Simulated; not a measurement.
# Ag2Ge2La, PBE: a self-consistent calculation at fixed positions

Program: an electronic-structure code (development build), plane waves with its own PAW datasets. The cell is a known structure type with other elements put in, then strained and with its atoms displaced. It was generated, and needn't be a real material.

## Input

Lengths are in Å, energies in eV and positions fractional. Keys for the starting density, mixing and convergence are left out.

```yaml
crystal:
  lattice:
    - [0.020012, 4.253057, -0.000649]
    - [4.262622, 0.020012, -0.021895]
    - [2.168438, 2.137339, -5.295846]
  atoms:
    - { symbol: Ag, position: [0.770378, 0.342281, 0.51843] }
    - { symbol: Ag, position: [0.294849, 0.731442, 0.449466] }
    - { symbol: Ge, position: [0.352425, 0.310118, 0.288819] }
    - { symbol: Ge, position: [0.519493, 0.61309, 0.78618] }
    - { symbol: La, position: [0.948184, 0.959179, 0.012034] }
kpoints:
  mp_grid: { grid: [5, 5, 4], shift: [0.0, 0.0, 0.0] }
magnetization:
  spin_polarized: false
scf:
  occupations: { method: fermi_dirac }
  lower_state_search: "off"
hamiltonian:
  pseudopotentials: { kind: paw }
  xc: pbe
basis:
  ecutwfc: 420
```

## Result

- Free energy: -30021.1609 eV per cell, -6004.2322 eV per atom (its zero depends on the PAW datasets)
- Energy extrapolated to zero smearing: -30021.1346 eV per cell
- Valence electrons: 77
- k-points at the start of the run: 51
- Spin: not polarised

Electrons near each atom are the smooth valence density's integral over a sphere (radii in Å: Ag 1.40, Ge 1.40, La 1.40). The spheres may overlap, only waves up to 11 Å⁻¹ are summed, and the values aren't ionic charges.

| Atom | Electrons |
|---|---|
| Ag 1 | 18.51 |
| Ag 2 | 18.64 |
| Ge 3 | 13.48 |
| Ge 4 | 13.22 |
| La 5 | 8.25 |

Long-wave Fourier components of the smooth valence density, as its integral over the cell times exp(-iG·r), in electrons:

| h k l | d, Å | Re | Im |
|---|---|---|---|
| 0 0 1 | 5.284 | -24.5 | -3.76 |
| 0 1 1 | 3.967 | 3.55 | -1.10 |
| 1 0 1 | 3.946 | -9.23 | 0.05 |
| 1 0 0 | 3.945 | -14.3 | -5.15 |
| 0 1 0 | 3.939 | -16.7 | 0.77 |
| 1 1 1 | 3.025 | 0.09 | 17.0 |
| 1 -1 0 | 2.997 | -1.68 | 2.48 |
| 0 1 2 | 2.729 | -2.63 | -1.63 |
| 1 0 2 | 2.713 | 27.3 | -0.56 |
| 1 0 -1 | 2.713 | 16.9 | 4.71 |
| 0 1 -1 | 2.702 | 19.2 | 6.91 |
| 0 0 2 | 2.642 | 7.23 | 11.8 |
| 1 1 2 | 2.634 | 17.6 | -3.10 |
| 1 1 0 | 2.617 | 23.5 | -6.55 |

This state isn't known to be the ground state.
